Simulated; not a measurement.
# Cd2Se3GeO10, r2SCAN: a self-consistent calculation at fixed positions

Program: an electronic-structure code (development build), plane waves with its own PAW datasets. The cell is a crystal's, with a point defect. It was generated, and needn't be a real material.

## Input

Lengths are in Å, energies in eV and positions fractional. Keys for the starting density, mixing and convergence are left out.

```yaml
crystal:
  lattice:
    - [4.068644, 5.954434, 0.106369]
    - [3.864115, -5.809444, -0.209946]
    - [2.987541, -0.093228, -5.169055]
  atoms:
    - { symbol: Cd, position: [0.555854, 0.391745, 0.735145] }
    - { symbol: Cd, position: [0.352082, 0.575706, 0.289258] }
    - { symbol: Se, position: [0.296961, 0.00115, 0.388072] }
    - { symbol: Ge, position: [0.996705, 0.716075, 0.153169] }
    - { symbol: Se, position: [0.73818, 0.023284, 0.557317] }
    - { symbol: Se, position: [0.016971, 0.250565, 0.890964] }
    - { symbol: O, position: [0.521127, 0.898795, 0.270482] }
    - { symbol: O, position: [0.086446, 0.532479, 0.250281] }
    - { symbol: O, position: [0.491245, 0.076397, 0.709394] }
    - { symbol: O, position: [0.947847, 0.510658, 0.784727] }
    - { symbol: O, position: [0.39115, 0.260136, 0.199406] }
    - { symbol: O, position: [0.726599, 0.612959, 0.316418] }
    - { symbol: O, position: [0.545121, 0.689534, 0.841298] }
    - { symbol: O, position: [0.267596, 0.398385, 0.686553] }
    - { symbol: O, position: [0.150176, 0.95689, 0.212442] }
    - { symbol: O, position: [0.891985, 0.075877, 0.754503] }
kpoints:
  mp_grid: { grid: [3, 3, 4], shift: [0.5, 0.0, 0.5] }
magnetization:
  spin_polarized: false
scf:
  occupations: { method: fermi_dirac }
  lower_state_search: "off"
hamiltonian:
  pseudopotentials: { kind: paw }
  xc: r2scan
basis:
  ecutwfc: 500
```

## Result

- Free energy: -42942.2029 eV per cell, -2683.8877 eV per atom (its zero depends on the PAW datasets)
- Energy extrapolated to zero smearing: -42942.2019 eV per cell
- Valence electrons: 162
- k-points at the start of the run: 18
- Spin: not polarised

Electrons near each atom are the smooth valence density's integral over a sphere (radii in Å: Cd 1.40, Se 1.40, Ge 1.40, O 0.95). The spheres may overlap, only waves up to 11 Å⁻¹ are summed, and the values aren't ionic charges.

| Atom | Electrons |
|---|---|
| Cd 1 | 18.68 |
| Cd 2 | 19.06 |
| Se 3 | 16.77 |
| Ge 4 | 14.62 |
| Se 5 | 14.99 |
| Se 6 | 16.35 |
| O 7 | 5.54 |
| O 8 | 5.86 |
| O 9 | 5.52 |
| O 10 | 5.46 |
| O 11 | 5.95 |
| O 12 | 5.75 |
| O 13 | 5.49 |
| O 14 | 5.97 |
| O 15 | 5.88 |
| O 16 | 5.77 |

Long-wave Fourier components of the smooth valence density, as its integral over the cell times exp(-iG·r), in electrons:

| h k l | d, Å | Re | Im |
|---|---|---|---|
| 1 0 0 | 6.046 | -10.9 | -12.3 |
| 1 -1 0 | 5.872 | 4.06 | 5.76 |
| 0 1 0 | 5.744 | -6.93 | -5.80 |
| 0 1 1 | 5.190 | 25.3 | -3.49 |
| 1 0 1 | 5.136 | -11.4 | -5.45 |
| 0 0 1 | 5.124 | -10.5 | -5.52 |
| 1 -1 -1 | 3.973 | 17.5 | -9.62 |
| 1 1 1 | 3.905 | 0.30 | -2.37 |
| 1 -1 1 | 3.758 | -8.35 | 6.46 |
| 2 -1 0 | 3.484 | -19.1 | 6.55 |
| 1 1 0 | 3.404 | 4.87 | 8.72 |
| 1 -2 0 | 3.310 | -18.8 | 6.04 |
| 2 0 1 | 3.289 | 51.6 | 14.5 |
| 1 0 -1 | 3.279 | 51.7 | 2.00 |

This state isn't known to be the ground state.
